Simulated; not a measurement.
# Cl2P2Sb2, Hartree-Fock: a self-consistent calculation at fixed positions

Program: an electronic-structure code (development build), plane waves with its own PAW datasets. The cell is a known structure type with other elements put in, at an estimated volume. It was generated, and needn't be a real material.

## Input

Lengths are in Å, energies in eV and positions fractional. Keys for the starting density, mixing and convergence are left out.

```yaml
crystal:
  lattice:
    - [4.222891, 0.0, 0.0]
    - [0.0, 4.222891, 0.0]
    - [0.0, 0.0, 7.157801]
  atoms:
    - { symbol: Cl, position: [0.0, 0.5, 0.635] }
    - { symbol: Cl, position: [0.5, 0.0, 0.365] }
    - { symbol: P, position: [0.0, 0.0, 0.0] }
    - { symbol: P, position: [0.5, 0.5, 0.0] }
    - { symbol: Sb, position: [0.0, 0.5, 0.18] }
    - { symbol: Sb, position: [0.5, 0.0, 0.82] }
kpoints:
  mp_grid: { grid: [3, 3, 2], shift: [0, 0, 0] }
magnetization:
  spin_polarized: false
scf:
  occupations: { method: fermi_dirac }
hamiltonian:
  pseudopotentials: { kind: paw }
  xc: hf
basis:
  ecutwfc: 420
```

## Result

The hybrid ran on the mesh above. Its free energy and density were then corrected to a 4×4×3 mesh, by adding the change that a PBE run showed between the two meshes.

- Free energy: -16457.0711 eV per cell, -2742.8452 eV per atom (its zero depends on the PAW datasets)
- Valence electrons: 54
- k-points at the start of the run: 6
- Spin: not polarised

Electrons near each atom are the smooth valence density's integral over a sphere (radii in Å: Cl 1.28, P 1.39, Sb 1.40). The spheres may overlap, only waves up to 11 Å⁻¹ are summed, and the values aren't ionic charges.

| Atom | Electrons |
|---|---|
| Cl 1 | 6.26 |
| Cl 2 | 6.26 |
| P 3 | 4.84 |
| P 4 | 4.84 |
| Sb 5 | 13.13 |
| Sb 6 | 13.13 |

Long-wave Fourier components of the smooth valence density, as its integral over the cell times exp(-iG·r), in electrons:

| h k l | d, Å | Re | Im |
|---|---|---|---|
| 0 0 1 | 7.158 | 11.0 | 0.00 |
| 0 1 1 | 3.637 | 0.00 | 11.4 |
| 0 1 -1 | 3.637 | 0.00 | -11.4 |
| 1 0 1 | 3.637 | 0.00 | -11.4 |
| 1 0 -1 | 3.637 | 0.00 | 11.4 |
| 0 0 2 | 3.579 | -8.96 | 0.00 |
| 1 1 0 | 2.986 | -21.0 | 0.00 |
| 1 -1 0 | 2.986 | -21.0 | 0.00 |
| 1 1 1 | 2.756 | -0.02 | 0.00 |
| 1 1 -1 | 2.756 | -0.02 | 0.00 |
| 1 -1 1 | 2.756 | -0.02 | 0.00 |
| 1 -1 -1 | 2.756 | -0.02 | 0.00 |
| 0 1 2 | 2.730 | 0.00 | 18.7 |
| 0 1 -2 | 2.730 | 0.00 | -18.7 |

This state isn't known to be the ground state.
